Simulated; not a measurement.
# Co2O2, HSE06: a self-consistent calculation at fixed positions

Program: an electronic-structure code (development build), plane waves with its own PAW datasets. The cell is a known structure type with other elements put in, at an estimated volume. It was generated, and needn't be a real material.

## Input

Lengths are in Å, energies in eV and positions fractional. Keys for the starting density, mixing and convergence are left out.

```yaml
crystal:
  lattice:
    - [2.285613, 1.673409, 0.0]
    - [2.285613, -1.673409, 0.0]
    - [0.809901, 0.0, -4.941115]
  atoms:
    - { symbol: Co, position: [0.5, 0.0, 0.0], spin: 3.0 }
    - { symbol: Co, position: [0.0, 0.5, 0.5], spin: 3.0 }
    - { symbol: O, position: [0.4281, 0.5719, 0.75], spin: 0.0 }
    - { symbol: O, position: [0.5719, 0.4281, 0.25], spin: 0.0 }
kpoints:
  mp_grid: { grid: [7, 7, 4], shift: [0, 0, 0] }
magnetization:
  spin_polarized: true
scf:
  occupations: { method: fermi_dirac }
hamiltonian:
  pseudopotentials: { kind: paw }
  xc: hse06
basis:
  ecutwfc: 420
```

## Result

- Free energy: -11382.3147 eV per cell, -2845.5787 eV per atom (its zero depends on the PAW datasets)
- Energy extrapolated to zero smearing: -11382.3147 eV per cell
- Valence electrons: 46
- k-points at the start of the run: 60
- Spin: collinear
- Total spin moment of the cell: about 0.0 μB

Electrons near each atom are the smooth valence density's integral over a sphere (radii in Å: Co 1.39, O 0.95). The spheres may overlap, only waves up to 11 Å⁻¹ are summed, and the values aren't ionic charges. The spin moments are the program's own, from other spheres that don't overlap.

| Atom | Electrons | Spin moment, μB |
|---|---|---|
| Co 1 | 17.22 | -2.43 |
| Co 2 | 17.22 | 2.43 |
| O 3 | 5.89 | 0.00 |
| O 4 | 5.89 | 0.00 |

Long-wave Fourier components of the smooth valence density, as its integral over the cell times exp(-iG·r), in electrons:

| h k l | d, Å | Re | Im |
|---|---|---|---|
| 0 1 0 | 2.688 | -7.52 | 0.00 |
| 1 0 0 | 2.688 | -7.52 | 0.00 |
| 0 0 2 | 2.471 | 14.6 | 0.00 |
| 0 1 1 | 2.463 | 19.0 | 0.00 |
| 1 0 1 | 2.463 | -19.0 | 0.00 |
| 0 1 -1 | 2.271 | 24.3 | 0.00 |
| 1 0 -1 | 2.271 | -24.3 | 0.00 |
| 1 1 0 | 2.256 | -13.9 | 0.00 |
| 0 1 2 | 1.913 | 5.21 | 0.00 |
| 1 0 2 | 1.913 | 5.21 | 0.00 |
| 1 1 2 | 1.819 | -23.0 | 0.00 |
| 1 0 -2 | 1.737 | 4.46 | 0.00 |
| 0 1 -2 | 1.737 | 4.46 | 0.00 |
| 1 -1 0 | 1.673 | -13.4 | 0.00 |

This state isn't known to be the ground state. A hybrid can settle in a wrong state on a partly filled d or f shell, so these values are doubtful.
